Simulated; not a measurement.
# Br6B2Cl, a composed functional: a self-consistent calculation at fixed positions

Program: an electronic-structure code (development build), plane waves with its own PAW datasets. The cell is a crystal's, with a point defect. It was generated, and needn't be a real material.

## Input

Lengths are in Å, energies in eV and positions fractional. Keys for the starting density, mixing and convergence are left out.

```yaml
crystal:
  lattice:
    - [6.854299, -0.056265, -0.048528]
    - [-3.475877, 5.775611, -0.040418]
    - [-0.051997, -0.080028, 7.260325]
  atoms:
    - { symbol: Br, position: [0.343764, 0.00213, 0.249877] }
    - { symbol: Br, position: [0.342653, 0.354937, 0.75494] }
    - { symbol: Br, position: [0.991089, 0.326306, 0.25953] }
    - { symbol: Br, position: [0.664284, 0.998179, 0.732871] }
    - { symbol: Br, position: [0.683303, 0.671775, 0.24988] }
    - { symbol: Br, position: [0.005614, 0.67291, 0.745386] }
    - { symbol: B, position: [0.349188, 0.672364, 0.221805] }
    - { symbol: B, position: [0.664071, 0.356289, 0.755245] }
    - { symbol: Cl, position: [0.682504, 0.295586, 0.035644] }
kpoints:
  mp_grid: { grid: [3, 3, 3], shift: [0.5, 0.5, 0.5] }
magnetization:
  spin_polarized: false
scf:
  occupations: { method: cold, width: 0.0855 }
  lower_state_search: "off"
hamiltonian:
  pseudopotentials: { kind: paw }
  xc: { exchange: { rpw86: 0.33, rpbe: 0.67 }, correlation: pbesol }
basis:
  ecutwfc: 420
```

## Result

- Free energy: -18236.5312 eV per cell, -2026.2812 eV per atom (its zero depends on the PAW datasets)
- Energy extrapolated to zero smearing: -18236.5307 eV per cell
- Valence electrons: 55
- k-points at the start of the run: 14
- Spin: not polarised

Electrons near each atom are the smooth valence density's integral over a sphere (radii in Å: Br 1.40, B 1.15, Cl 1.28). The spheres may overlap, only waves up to 11 Å⁻¹ are summed, and the values aren't ionic charges.

| Atom | Electrons |
|---|---|
| Br 1 | 5.94 |
| Br 2 | 5.97 |
| Br 3 | 5.90 |
| Br 4 | 5.91 |
| Br 5 | 5.89 |
| Br 6 | 5.98 |
| B 7 | 2.06 |
| B 8 | 2.31 |
| Cl 9 | 6.21 |

Long-wave Fourier components of the smooth valence density, as its integral over the cell times exp(-iG·r), in electrons:

| h k l | d, Å | Re | Im |
|---|---|---|---|
| 0 0 1 | 7.258 | 5.52 | -1.09 |
| 1 -1 0 | 5.930 | -6.47 | -3.76 |
| 1 0 0 | 5.843 | -4.92 | 6.12 |
| 0 1 0 | 5.746 | -4.05 | -4.78 |
| 1 0 -1 | 4.605 | -1.11 | 3.74 |
| 1 -1 -1 | 4.595 | -5.46 | -4.90 |
| 1 -1 1 | 4.590 | -1.17 | -2.44 |
| 0 1 -1 | 4.555 | -3.47 | -3.91 |
| 1 0 1 | 4.499 | -3.89 | 3.95 |
| 0 1 1 | 4.457 | -0.52 | -5.22 |
| 0 0 2 | 3.629 | -21.2 | -2.63 |
| 2 -1 0 | 3.426 | -3.38 | -1.45 |
| 1 -2 0 | 3.368 | -5.27 | -1.94 |
| 1 1 0 | 3.320 | -3.06 | 0.83 |

This state isn't known to be the ground state.
